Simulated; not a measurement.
# Cl10Pa2, r2SCAN with spin-orbit coupling: a self-consistent calculation at fixed positions

Program: an electronic-structure code (development build), plane waves with its own PAW datasets. The cell is strained, with displaced atoms. It was generated, and needn't be a real material.

## Input

Lengths are in Å, energies in eV and positions fractional. Keys for the starting density, mixing and convergence are left out.

```yaml
crystal:
  lattice:
    - [3.987149, 5.667884, -0.034878]
    - [3.959611, -5.648547, -0.002306]
    - [2.25118, 0.028516, -8.101887]
  atoms:
    - { symbol: Cl, position: [0.295151, 0.709882, 0.753569] }
    - { symbol: Cl, position: [0.690409, 0.281031, 0.252078] }
    - { symbol: Cl, position: [0.389475, 0.242169, 0.667916] }
    - { symbol: Cl, position: [0.766007, 0.628239, 0.826806] }
    - { symbol: Cl, position: [0.61304, 0.743852, 0.338839] }
    - { symbol: Cl, position: [0.26046, 0.388789, 0.165144] }
    - { symbol: Cl, position: [0.112328, 0.861389, 0.444315] }
    - { symbol: Cl, position: [0.130586, 0.883747, 0.07874] }
    - { symbol: Cl, position: [0.894591, 0.156717, 0.554294] }
    - { symbol: Cl, position: [0.853906, 0.120045, 0.933027] }
    - { symbol: Pa, position: [0.069945, 0.923934, 0.73604] }
    - { symbol: Pa, position: [0.941256, 0.073168, 0.238176] }
kpoints:
  mp_grid: { grid: [3, 3, 3], shift: [0.0, 0.0, 0.5] }
magnetization:
  noncollinear: true
  spin_orbit: true
scf:
  occupations: { method: cold, width: 0.219 }
hamiltonian:
  pseudopotentials: { kind: paw_fr }
  xc: r2scan
basis:
  ecutwfc: 500
```

## Result

- Free energy: -38110.7378 eV per cell, -3175.8948 eV per atom (its zero depends on the PAW datasets)
- Energy extrapolated to zero smearing: -38110.7378 eV per cell
- Valence electrons: 96
- k-points at the start of the run: 14
- Spin: spinor wavefunctions, with every site's spin moment under 0.01 μB

Electrons near each atom are the smooth valence density's integral over a sphere (radii in Å: Cl 1.28, Pa 1.40). The spheres may overlap, only waves up to 11 Å⁻¹ are summed, and the values aren't ionic charges.

| Atom | Electrons |
|---|---|
| Cl 1 | 6.26 |
| Cl 2 | 6.22 |
| Cl 3 | 6.26 |
| Cl 4 | 6.36 |
| Cl 5 | 6.23 |
| Cl 6 | 6.27 |
| Cl 7 | 6.32 |
| Cl 8 | 6.30 |
| Cl 9 | 6.25 |
| Cl 10 | 6.25 |
| Pa 11 | 9.81 |
| Pa 12 | 9.66 |

Long-wave Fourier components of the smooth valence density, as its integral over the cell times exp(-iG·r), in electrons:

| h k l | d, Å | Re | Im |
|---|---|---|---|
| 0 0 1 | 8.091 | -1.02 | -0.24 |
| 1 0 0 | 6.345 | 22.1 | -0.54 |
| 0 1 0 | 6.327 | 22.1 | -0.03 |
| 1 0 1 | 5.662 | 11.1 | 1.15 |
| 1 -1 0 | 5.658 | 16.0 | -1.27 |
| 0 1 1 | 5.627 | -13.1 | -0.66 |
| 1 -1 1 | 4.649 | 12.1 | -0.10 |
| 1 -1 -1 | 4.625 | -12.2 | 2.77 |
| 0 1 -1 | 4.521 | 5.80 | -0.29 |
| 1 0 -1 | 4.516 | -4.65 | -0.05 |
| 0 0 2 | 4.046 | -19.8 | -2.42 |
| 1 1 1 | 3.890 | -0.27 | 0.31 |
| 1 0 2 | 3.832 | -11.5 | -1.25 |
| 1 1 0 | 3.823 | 27.4 | 0.68 |

This state isn't known to be the ground state.
